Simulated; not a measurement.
# SiPt, a composed functional: a self-consistent calculation at fixed positions

Program: an electronic-structure code (development build), plane waves with its own PAW datasets. The system is an isolated atom, molecule or cluster in a periodic box.

## Input

Lengths are in Å, energies in eV and positions fractional. Keys for the starting density, mixing and convergence are left out.

```yaml
crystal:
  lattice:
    - [10.554698, 0.0, 0.0]
    - [0.0, 10.75858, 0.0]
    - [0.0, 0.0, 11.832205]
  atoms:
    - { symbol: Si, position: [0.308243, 0.516167, 0.332673] }
    - { symbol: Pt, position: [0.499636, 0.697083, 0.297381] }
kpoints:
  mp_grid: { grid: [1, 1, 1], shift: [0.0, 0.0, 0.0] }
magnetization:
  spin_polarized: false
scf:
  occupations: { method: fermi_dirac, width: 0.0129 }
  lower_state_search: "off"
hamiltonian:
  pseudopotentials: { kind: paw }
  xc: { exchange: r2scan, correlation: pbesol }
basis:
  ecutwfc: 500
```

## Result

- Free energy: -13183.5465 eV per cell, -6591.7732 eV per atom (its zero depends on the PAW datasets)
- Energy extrapolated to zero smearing: -13183.5465 eV per cell
- Valence electrons: 22
- k-points at the start of the run: 1
- Spin: not polarised

Electrons near each atom are the smooth valence density's integral over a sphere (radii in Å: Si 1.40, Pt 1.40). The spheres may overlap, only waves up to 11 Å⁻¹ are summed, and the values aren't ionic charges.

| Atom | Electrons |
|---|---|
| Si 1 | 2.48 |
| Pt 2 | 16.59 |

Long-wave Fourier components of the smooth valence density, as its integral over the cell times exp(-iG·r), in electrons:

| h k l | d, Å | Re | Im |
|---|---|---|---|
| 0 0 1 | 11.832 | -6.88 | -19.8 |
| 0 1 0 | 10.759 | -9.15 | 16.8 |
| 1 0 0 | 10.555 | -18.6 | -3.28 |
| 0 1 1 | 7.960 | 18.6 | 3.19 |
| 0 1 -1 | 7.960 | -12.3 | -12.8 |
| 1 0 1 | 7.876 | 2.84 | 18.5 |
| 1 0 -1 | 7.876 | 8.13 | -15.5 |
| 1 1 0 | 7.534 | 7.09 | -13.2 |
| 1 -1 0 | 7.534 | 6.18 | 18.7 |
| 1 1 1 | 6.355 | -14.6 | -3.07 |
| 1 1 -1 | 6.355 | 10.2 | 9.66 |
| 1 -1 1 | 6.355 | 14.9 | -11.4 |
| 1 -1 -1 | 6.355 | -18.7 | -0.22 |
| 0 0 2 | 5.916 | -14.3 | 11.2 |

This state isn't known to be the ground state.
